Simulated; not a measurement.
# TiMgSe3, a composed functional: a self-consistent calculation at fixed positions

Program: an electronic-structure code (development build), plane waves with its own PAW datasets. The cell is a known structure type with other elements put in, then strained and with its atoms displaced. It was generated, and needn't be a real material.

## Input

Lengths are in Å, energies in eV and positions fractional. Keys for the starting density, mixing and convergence are left out.

```yaml
crystal:
  lattice:
    - [4.131485, -0.040116, -0.062204]
    - [-0.040116, 4.42898, 0.071581]
    - [-0.062204, 0.071581, 4.336597]
  atoms:
    - { symbol: Ti, position: [0.50564, 0.494249, 0.479859], spin: 1.0 }
    - { symbol: Mg, position: [0.000258, 0.003071, 0.992307] }
    - { symbol: Se, position: [0.501829, 0.020896, 0.000843] }
    - { symbol: Se, position: [0.004132, 0.508589, 0.999133] }
    - { symbol: Se, position: [0.013436, 0.01637, 0.504763] }
kpoints:
  mp_grid: { grid: [3, 2, 3], shift: [0, 0, 0] }
magnetization:
  spin_polarized: true
scf:
  occupations: { method: fermi_dirac }
hamiltonian:
  pseudopotentials: { kind: paw }
  xc:
    exchange: hjs_pbesol
    correlation: pbesol
    exx: { coeff: 0.164, omega: 0.193 }
basis:
  ecutwfc: 420
```

## Result

The hybrid ran on the mesh above. Its free energy and density were then corrected to a 4×4×4 mesh, by adding the change that a PBEsol run showed between the two meshes.

- Free energy: -20688.9371 eV per cell, -4137.7874 eV per atom (its zero depends on the PAW datasets)
- Valence electrons: 70
- k-points at the start of the run: 10
- Spin: collinear
- Total spin moment of the cell: about 1.3 μB

Electrons near each atom are the smooth valence density's integral over a sphere (radii in Å: Ti 1.40, Mg 1.40, Se 1.40). The spheres may overlap, only waves up to 11 Å⁻¹ are summed, and the values aren't ionic charges. The spin moments are the program's own, from other spheres that don't overlap.

| Atom | Electrons | Spin moment, μB |
|---|---|---|
| Ti 1 | 10.47 | 1.43 |
| Mg 2 | 11.48 | 0.01 |
| Se 3 | 15.49 | 0.00 |
| Se 4 | 15.40 | -0.04 |
| Se 5 | 15.41 | -0.03 |

Long-wave Fourier components of the smooth valence density, as its integral over the cell times exp(-iG·r), in electrons:

| h k l | d, Å | Re | Im |
|---|---|---|---|
| 0 1 0 | 4.427 | 12.3 | -2.90 |
| 0 0 1 | 4.333 | 12.5 | -0.37 |
| 1 0 0 | 4.130 | 12.2 | -0.98 |
| 0 1 1 | 3.148 | 3.50 | 1.99 |
| 0 1 -1 | 3.048 | 3.45 | -1.07 |
| 1 -1 0 | 3.047 | 3.59 | -1.85 |
| 1 0 -1 | 3.034 | 3.43 | -1.24 |
| 1 1 0 | 2.993 | 3.43 | 0.28 |
| 1 0 1 | 2.947 | 3.48 | 2.22 |
| 1 -1 -1 | 2.545 | -28.5 | -0.86 |
| 1 1 1 | 2.464 | -27.6 | 3.52 |
| 1 1 -1 | 2.462 | -27.7 | 3.87 |
| 1 -1 1 | 2.443 | -27.7 | -1.17 |
| 0 2 0 | 2.213 | 36.9 | -4.75 |

This state isn't known to be the ground state.
